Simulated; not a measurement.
# Ti2C2NbF6Li2, r2SCAN: a self-consistent calculation at fixed positions

Program: an electronic-structure code (development build), plane waves with its own PAW datasets. The cell is a stack of two films. It was generated, and needn't be a real material.

## Input

Lengths are in Å, energies in eV and positions fractional. Keys for the starting density, mixing and convergence are left out.

```yaml
crystal:
  lattice:
    - [3.849055, -0.058853, 0.008035]
    - [1.975495, -3.428659, 0.010617]
    - [0.021613, -0.020498, 11.003929]
  atoms:
    - { symbol: Ti, position: [0.486827, 0.81393, 0.106574] }
    - { symbol: Ti, position: [0.230727, 0.42704, 0.227747] }
    - { symbol: C, position: [0.174848, 0.477139, 0.047517] }
    - { symbol: C, position: [0.843204, 0.161068, 0.163591] }
    - { symbol: Nb, position: [0.025151, 0.587665, 0.888932] }
    - { symbol: F, position: [0.668086, 0.97112, 0.40444] }
    - { symbol: F, position: [0.350741, 0.570563, 0.399617] }
    - { symbol: F, position: [0.056225, 0.171585, 0.402214] }
    - { symbol: F, position: [0.774681, 0.501958, 0.715236] }
    - { symbol: F, position: [0.396068, 0.246951, 0.726566] }
    - { symbol: F, position: [0.057809, 0.870676, 0.70074] }
    - { symbol: Li, position: [0.454202, 0.862408, 0.555627] }
    - { symbol: Li, position: [0.713733, 0.237819, 0.557173] }
kpoints:
  mp_grid: { grid: [5, 5, 2], shift: [0.5, 0.0, 0.5] }
magnetization:
  spin_polarized: false
scf:
  occupations: { method: fermi_dirac }
  lower_state_search: "off"
hamiltonian:
  pseudopotentials: { kind: paw }
  xc: r2scan
basis:
  ecutwfc: 500
```

## Result

- Free energy: -15338.0187 eV per cell, -1179.8476 eV per atom (its zero depends on the PAW datasets)
- Energy extrapolated to zero smearing: -15337.8623 eV per cell
- Valence electrons: 93
- k-points at the start of the run: 25
- Spin: not polarised

Electrons near each atom are the smooth valence density's integral over a sphere (radii in Å: Ti 1.40, C 1.06, Nb 1.40, F 0.96, Li 1.40). The spheres may overlap, only waves up to 11 Å⁻¹ are summed, and the values aren't ionic charges.

| Atom | Electrons |
|---|---|
| Ti 1 | 11.16 |
| Ti 2 | 11.23 |
| C 3 | 4.13 |
| C 4 | 3.61 |
| Nb 5 | 11.29 |
| F 6 | 6.65 |
| F 7 | 6.69 |
| F 8 | 6.64 |
| F 9 | 6.69 |
| F 10 | 6.67 |
| F 11 | 6.69 |
| Li 12 | 2.88 |
| Li 13 | 3.05 |

Long-wave Fourier components of the smooth valence density, as its integral over the cell times exp(-iG·r), in electrons:

| h k l | d, Å | Re | Im |
|---|---|---|---|
| 0 0 1 | 11.004 | -1.24 | -4.83 |
| 0 0 2 | 5.502 | -11.5 | -0.56 |
| 0 0 3 | 3.668 | 2.23 | -23.3 |
| 0 1 0 | 3.398 | -8.84 | 1.61 |
| 1 1 0 | 3.393 | -7.50 | 7.65 |
| 1 0 0 | 3.306 | 1.63 | -9.95 |
| 0 1 1 | 3.250 | -11.7 | 5.44 |
| 1 1 1 | 3.247 | -11.0 | 0.37 |
| 0 1 -1 | 3.243 | -6.61 | 10.0 |
| 1 1 -1 | 3.237 | -9.68 | 0.67 |
| 1 0 1 | 3.167 | -4.63 | 4.11 |
| 1 0 -1 | 3.164 | 10.5 | -11.6 |
| 0 1 2 | 2.896 | 9.16 | 2.66 |
| 1 1 2 | 2.895 | -8.28 | -9.23 |

This state isn't known to be the ground state.
